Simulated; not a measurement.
# Bi2Ba2Se8B2, r2SCAN: a self-consistent calculation at fixed positions

Program: an electronic-structure code (development build), plane waves with its own PAW datasets. The cell is a known structure type with other elements put in, at an estimated volume. It was generated, and needn't be a real material.

## Input

Lengths are in Å, energies in eV and positions fractional. Keys for the starting density, mixing and convergence are left out.

```yaml
crystal:
  lattice:
    - [0.0, 6.471158, 0.0]
    - [7.765038, -3.235579, 0.0]
    - [1.575377, 0.0, -7.671892]
  atoms:
    - { symbol: Bi, position: [0.4535, 0.907, 0.2573] }
    - { symbol: Bi, position: [0.5465, 0.093, 0.7427] }
    - { symbol: Ba, position: [0.81908, 0.63816, 0.69226] }
    - { symbol: Ba, position: [0.18092, 0.36184, 0.30774] }
    - { symbol: Se, position: [0.3411, 0.6822, 0.5497] }
    - { symbol: Se, position: [0.6589, 0.3178, 0.4503] }
    - { symbol: Se, position: [0.9657, 0.9314, 0.3195] }
    - { symbol: Se, position: [0.0343, 0.0686, 0.6805] }
    - { symbol: Se, position: [0.61098, 0.71916, 0.0688] }
    - { symbol: Se, position: [0.89182, 0.28084, 0.9312] }
    - { symbol: Se, position: [0.38902, 0.28084, 0.9312] }
    - { symbol: Se, position: [0.10818, 0.71916, 0.0688] }
    - { symbol: B, position: [0.8969, 0.7938, 0.1556] }
    - { symbol: B, position: [0.1031, 0.2062, 0.8444] }
kpoints:
  mp_grid: { grid: [3, 3, 3], shift: [0.0, 0.0, 0.0] }
magnetization:
  spin_polarized: false
scf:
  occupations: { method: fermi_dirac }
  lower_state_search: "off"
hamiltonian:
  pseudopotentials: { kind: paw }
  xc: r2scan
basis:
  ecutwfc: 500
```

## Result

- Free energy: -80901.6555 eV per cell, -5778.6897 eV per atom (its zero depends on the PAW datasets)
- Energy extrapolated to zero smearing: -80901.6555 eV per cell
- Valence electrons: 184
- k-points at the start of the run: 10
- Spin: not polarised

Electrons near each atom are the smooth valence density's integral over a sphere (radii in Å: Bi 1.40, Ba 1.40, Se 1.40, B 1.15). The spheres may overlap, only waves up to 11 Å⁻¹ are summed, and the values aren't ionic charges.

| Atom | Electrons |
|---|---|
| Bi 1 | 12.70 |
| Bi 2 | 12.70 |
| Ba 3 | 7.29 |
| Ba 4 | 7.29 |
| Se 5 | 15.04 |
| Se 6 | 15.04 |
| Se 7 | 15.35 |
| Se 8 | 15.35 |
| Se 9 | 15.30 |
| Se 10 | 15.30 |
| Se 11 | 15.30 |
| Se 12 | 15.30 |
| B 13 | 3.39 |
| B 14 | 3.39 |

Long-wave Fourier components of the smooth valence density, as its integral over the cell times exp(-iG·r), in electrons:

| h k l | d, Å | Re | Im |
|---|---|---|---|
| 0 0 1 | 7.672 | 9.01 | 0.00 |
| 0 1 0 | 7.606 | 16.3 | 0.00 |
| 0 1 1 | 6.043 | 27.0 | 0.00 |
| 1 0 0 | 5.955 | -0.91 | 0.00 |
| 1 -1 0 | 5.955 | -0.91 | 0.00 |
| 0 1 -1 | 4.928 | -38.7 | 0.00 |
| 1 0 1 | 4.894 | 1.81 | 0.00 |
| 1 -1 -1 | 4.894 | 1.81 | 0.00 |
| 1 0 -1 | 4.534 | 5.90 | 0.00 |
| 1 -1 1 | 4.534 | 5.90 | 0.00 |
| 1 1 0 | 3.991 | 21.2 | 0.00 |
| 1 -2 0 | 3.991 | 21.2 | 0.00 |
| 0 0 2 | 3.836 | 8.67 | 0.00 |
| 0 2 0 | 3.803 | -43.3 | 0.00 |

This state isn't known to be the ground state.
